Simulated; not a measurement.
# Pd2SnTm, r2SCAN0: a self-consistent calculation at fixed positions

Program: an electronic-structure code (development build), plane waves with its own PAW datasets. The cell matches entry 1522425 of the Crystallography Open Database, at 0.993 times its volume per atom.

## Input

Lengths are in Å, energies in eV and positions fractional. Keys for the starting density, mixing and convergence are left out.

```yaml
crystal:
  lattice:
    - [0.0, 3.361771, 3.361771]
    - [3.361771, 0.0, 3.361771]
    - [3.361771, 3.361771, 0.0]
  atoms:
    - { symbol: Pd, position: [0.25, 0.25, 0.25] }
    - { symbol: Pd, position: [0.75, 0.75, 0.75] }
    - { symbol: Sn, position: [0.0, 0.0, 0.0] }
    - { symbol: Tm, position: [0.5, 0.5, 0.5] }
kpoints:
  mp_grid: { grid: [3, 3, 3], shift: [0, 0, 0] }
magnetization:
  spin_polarized: false
scf:
  occupations: { method: fermi_dirac }
hamiltonian:
  pseudopotentials: { kind: paw }
  xc: r2scan0
basis:
  ecutwfc: 500
```

## Result

The hybrid ran on the mesh above. Its free energy and density were then corrected to a 5×5×5 mesh, by adding the change that an r2SCAN run showed between the two meshes.

- Free energy: -32927.1248 eV per cell, -8231.7812 eV per atom (its zero depends on the PAW datasets)
- Valence electrons: 73
- Spin: not polarised

Electrons near each atom are the smooth valence density's integral over a sphere (radii in Å: Pd 1.40, Sn 1.40, Tm 1.40). The spheres may overlap, only waves up to 11 Å⁻¹ are summed, and the values aren't ionic charges.

| Atom | Electrons |
|---|---|
| Pd 1 | 17.41 |
| Pd 2 | 17.41 |
| Sn 3 | 12.30 |
| Tm 4 | 20.74 |

Long-wave Fourier components of the smooth valence density, as its integral over the cell times exp(-iG·r), in electrons:

| h k l | d, Å | Re | Im |
|---|---|---|---|
| 0 0 1 | 3.882 | -7.88 | 0.00 |
| 0 1 0 | 3.882 | -7.88 | 0.00 |
| 1 0 0 | 3.882 | -7.88 | 0.00 |
| 1 1 1 | 3.882 | -7.88 | 0.00 |
| 0 1 1 | 3.362 | 0.07 | 0.00 |
| 1 0 1 | 3.362 | 0.07 | 0.00 |
| 1 1 0 | 3.362 | 0.07 | 0.00 |
| 0 1 -1 | 2.377 | 38.4 | 0.00 |
| 1 0 -1 | 2.377 | 38.5 | 0.00 |
| 1 1 2 | 2.377 | 38.5 | 0.00 |
| 1 -1 0 | 2.377 | 38.4 | 0.00 |
| 1 2 1 | 2.377 | 38.4 | 0.00 |
| 2 1 1 | 2.377 | 38.5 | 0.00 |
| 0 1 2 | 2.027 | -6.37 | 0.00 |

This state isn't known to be the ground state.
